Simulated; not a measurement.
# RhAu2, PBE: a self-consistent calculation at fixed positions

Program: an electronic-structure code (development build), plane waves with its own PAW datasets. The cell is a known structure type with other elements put in, then strained and with its atoms displaced. It was generated, and needn't be a real material.

## Input

Lengths are in Å, energies in eV and positions fractional. Keys for the starting density, mixing and convergence are left out.

```yaml
crystal:
  lattice:
    - [4.051023, -0.065741, 0.036297]
    - [-0.065741, 4.231133, -0.032878]
    - [0.023911, -0.021659, 2.852312]
  atoms:
    - { symbol: Rh, position: [0.002625, 0.970358, 0.9461] }
    - { symbol: Au, position: [0.004382, 0.527573, 0.496404] }
    - { symbol: Au, position: [0.51934, 0.982028, 0.517744] }
kpoints:
  mp_grid: { grid: [5, 4, 6], shift: [0.5, 0.0, 0.0] }
magnetization:
  spin_polarized: false
scf:
  occupations: { method: fermi_dirac, width: 0.0105 }
  lower_state_search: "off"
hamiltonian:
  pseudopotentials: { kind: paw }
  xc: pbe
basis:
  ecutwfc: 420
```

## Result

- Free energy: -32698.1063 eV per cell, -10899.3688 eV per atom (its zero depends on the PAW datasets)
- Energy extrapolated to zero smearing: -32698.1058 eV per cell
- Valence electrons: 55
- k-points at the start of the run: 62
- Spin: not polarised

Electrons near each atom are the smooth valence density's integral over a sphere (radii in Å: Rh 1.40, Au 1.40). The spheres may overlap, only waves up to 11 Å⁻¹ are summed, and the values aren't ionic charges.

| Atom | Electrons |
|---|---|
| Rh 1 | 17.13 |
| Au 2 | 18.25 |
| Au 3 | 18.30 |

Long-wave Fourier components of the smooth valence density, as its integral over the cell times exp(-iG·r), in electrons:

| h k l | d, Å | Re | Im |
|---|---|---|---|
| 0 1 0 | 4.229 | 13.1 | 6.65 |
| 1 0 0 | 4.049 | 13.1 | 1.13 |
| 1 -1 0 | 2.972 | -12.3 | -1.15 |
| 1 1 0 | 2.880 | -12.1 | 4.12 |
| 0 0 1 | 2.852 | -12.6 | 4.43 |
| 0 1 -1 | 2.381 | 8.45 | -5.14 |
| 1 0 1 | 2.350 | 7.70 | 0.63 |
| 0 1 1 | 2.348 | 7.14 | 2.84 |
| 1 0 -1 | 2.313 | 7.70 | -2.52 |
| 0 2 0 | 2.115 | 21.5 | 1.72 |
| 1 -1 1 | 2.082 | 21.5 | -0.34 |
| 1 -1 -1 | 2.034 | 20.3 | -3.54 |
| 1 1 1 | 2.028 | 20.3 | 1.18 |
| 2 0 0 | 2.025 | 20.9 | -2.35 |

This state isn't known to be the ground state.
